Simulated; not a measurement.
# Ca2Ir2O6, PBE: a self-consistent calculation at fixed positions

Program: an electronic-structure code (development build), plane waves with its own PAW datasets. The cell matches entry 9010359 of the Crystallography Open Database, at 0.987 times its volume per atom.

## Input

Lengths are in Å, energies in eV and positions fractional. Keys for the starting density, mixing and convergence are left out.

```yaml
crystal:
  lattice:
    - [1.56040084, 4.91630058, 0.0]
    - [1.56040084, -4.91630058, 0.0]
    - [0.0, 0.0, -7.26332863]
  atoms:
    - { symbol: Ca, position: [0.25028, 0.74972, 0.013] }
    - { symbol: Ca, position: [0.74972, 0.25028, 0.513] }
    - { symbol: Ir, position: [0.0002, 0.9998, 0.761] }
    - { symbol: Ir, position: [0.9998, 0.0002, 0.261] }
    - { symbol: O, position: [0.92547, 0.07453, 0.00793] }
    - { symbol: O, position: [0.07453, 0.92547, 0.50793] }
    - { symbol: O, position: [0.62873, 0.37127, 0.80835] }
    - { symbol: O, position: [0.37127, 0.62873, 0.30835] }
    - { symbol: O, position: [0.62505, 0.37495, 0.20729] }
    - { symbol: O, position: [0.37495, 0.62505, 0.70729] }
kpoints:
  mp_grid: { grid: [6, 6, 3], shift: [0.5, 0.5, 0.5] }
magnetization:
  spin_polarized: false
scf:
  occupations: { method: fermi_dirac }
hamiltonian:
  pseudopotentials: { kind: paw }
  xc: pbe
basis:
  ecutwfc: 420
```

## Result

- Free energy: -30910.8613 eV per cell, -3091.0861 eV per atom (its zero depends on the PAW datasets)
- Energy extrapolated to zero smearing: -30910.7717 eV per cell
- Valence electrons: 90
- k-points at the start of the run: 24
- Spin: not polarised

Electrons near each atom are the smooth valence density's integral over a sphere (radii in Å: Ca 1.40, Ir 1.40, O 0.95). The spheres may overlap, only waves up to 11 Å⁻¹ are summed, and the values aren't ionic charges.

| Atom | Electrons |
|---|---|
| Ca 1 | 8.66 |
| Ca 2 | 8.66 |
| Ir 3 | 16.55 |
| Ir 4 | 16.55 |
| O 5 | 5.78 |
| O 6 | 5.78 |
| O 7 | 5.72 |
| O 8 | 5.72 |
| O 9 | 5.72 |
| O 10 | 5.72 |

Long-wave Fourier components of the smooth valence density, as its integral over the cell times exp(-iG·r), in electrons:

| h k l | d, Å | Re | Im |
|---|---|---|---|
| 1 -1 0 | 4.916 | 17.5 | 0.00 |
| 1 -1 1 | 4.071 | 0.15 | 1.86 |
| 1 -1 -1 | 4.071 | -0.15 | 1.86 |
| 0 0 2 | 3.632 | -15.8 | 1.61 |
| 0 1 0 | 2.975 | 14.9 | 0.00 |
| 1 0 0 | 2.975 | 14.9 | 0.00 |
| 1 -1 2 | 2.921 | -24.2 | 3.62 |
| 1 -1 -2 | 2.921 | -24.2 | -3.62 |
| 0 1 1 | 2.753 | 0.59 | 2.86 |
| 0 1 -1 | 2.753 | -0.59 | 2.86 |
| 1 0 1 | 2.753 | -0.59 | -2.86 |
| 1 0 -1 | 2.753 | 0.59 | -2.86 |
| 2 -2 0 | 2.458 | 7.30 | 0.00 |
| 2 -2 1 | 2.328 | -0.22 | 6.97 |

This state isn't known to be the ground state.
